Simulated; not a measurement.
# MnO2H2, B3LYP: a self-consistent calculation at fixed positions

Program: an electronic-structure code (development build), plane waves with its own PAW datasets. The cell is strained, with displaced atoms. It was generated, and needn't be a real material.

## Input

Lengths are in Å, energies in eV and positions fractional. Keys for the starting density, mixing and convergence are left out.

```yaml
crystal:
  lattice:
    - [1.639841, 2.872511, -0.002954]
    - [-1.657028, 2.882434, 0.009439]
    - [-0.017083, 0.005162, 4.593817]
  atoms:
    - { symbol: Mn, position: [0.019434, 0.990235, 0.007593], spin: 4.5 }
    - { symbol: O, position: [0.349768, 0.324977, 0.222555] }
    - { symbol: O, position: [0.641668, 0.68839, 0.771189] }
    - { symbol: H, position: [0.342145, 0.319574, 0.453358] }
    - { symbol: H, position: [0.665668, 0.660911, 0.563352] }
kpoints:
  mp_grid: { grid: [4, 4, 2], shift: [0, 0, 0] }
magnetization:
  spin_polarized: true
scf:
  occupations: { method: fermi_dirac, width: 0.0104 }
hamiltonian:
  pseudopotentials: { kind: paw }
  xc: b3lyp
basis:
  ecutwfc: 420
```

## Result

The hybrid ran on the mesh above. Its free energy and density were then corrected to a 6×6×4 mesh, by adding the change that a BLYP run showed between the two meshes.

- Free energy: -5077.1969 eV per cell, -1015.4394 eV per atom (its zero depends on the PAW datasets)
- Valence electrons: 29
- k-points at the start of the run: 20
- Spin: collinear
- Total spin moment of the cell: about 5.0 μB

Electrons near each atom are the smooth valence density's integral over a sphere (radii in Å: Mn 1.40, O 0.95, H 0.66). The spheres may overlap, only waves up to 11 Å⁻¹ are summed, and the values aren't ionic charges. The spin moments are the program's own, from other spheres that don't overlap.

| Atom | Electrons | Spin moment, μB |
|---|---|---|
| Mn 1 | 14.18 | 4.17 |
| O 2 | 5.83 | 0.06 |
| O 3 | 5.91 | 0.05 |
| H 4 | 0.85 | 0.01 |
| H 5 | 1.08 | 0.00 |

Long-wave Fourier components of the smooth valence density, as its integral over the cell times exp(-iG·r), in electrons:

| h k l | d, Å | Re | Im |
|---|---|---|---|
| 0 0 1 | 4.594 | 12.8 | -0.47 |
| 1 1 0 | 2.877 | 5.46 | -0.59 |
| 0 1 0 | 2.868 | 5.94 | 0.77 |
| 1 0 0 | 2.853 | 4.13 | -1.34 |
| 0 1 1 | 2.441 | 1.74 | 0.27 |
| 1 1 1 | 2.441 | 15.9 | -0.97 |
| 1 1 -1 | 2.436 | 1.90 | 0.16 |
| 1 0 -1 | 2.430 | 15.0 | -0.60 |
| 0 1 -1 | 2.425 | 16.0 | 0.65 |
| 1 0 1 | 2.418 | 2.34 | -1.86 |
| 0 0 2 | 2.297 | 2.14 | -1.17 |
| 0 1 2 | 1.800 | 7.63 | -0.25 |
| 1 1 2 | 1.797 | 9.91 | -0.93 |
| 1 0 -2 | 1.794 | 10.5 | -0.28 |

This state isn't known to be the ground state.
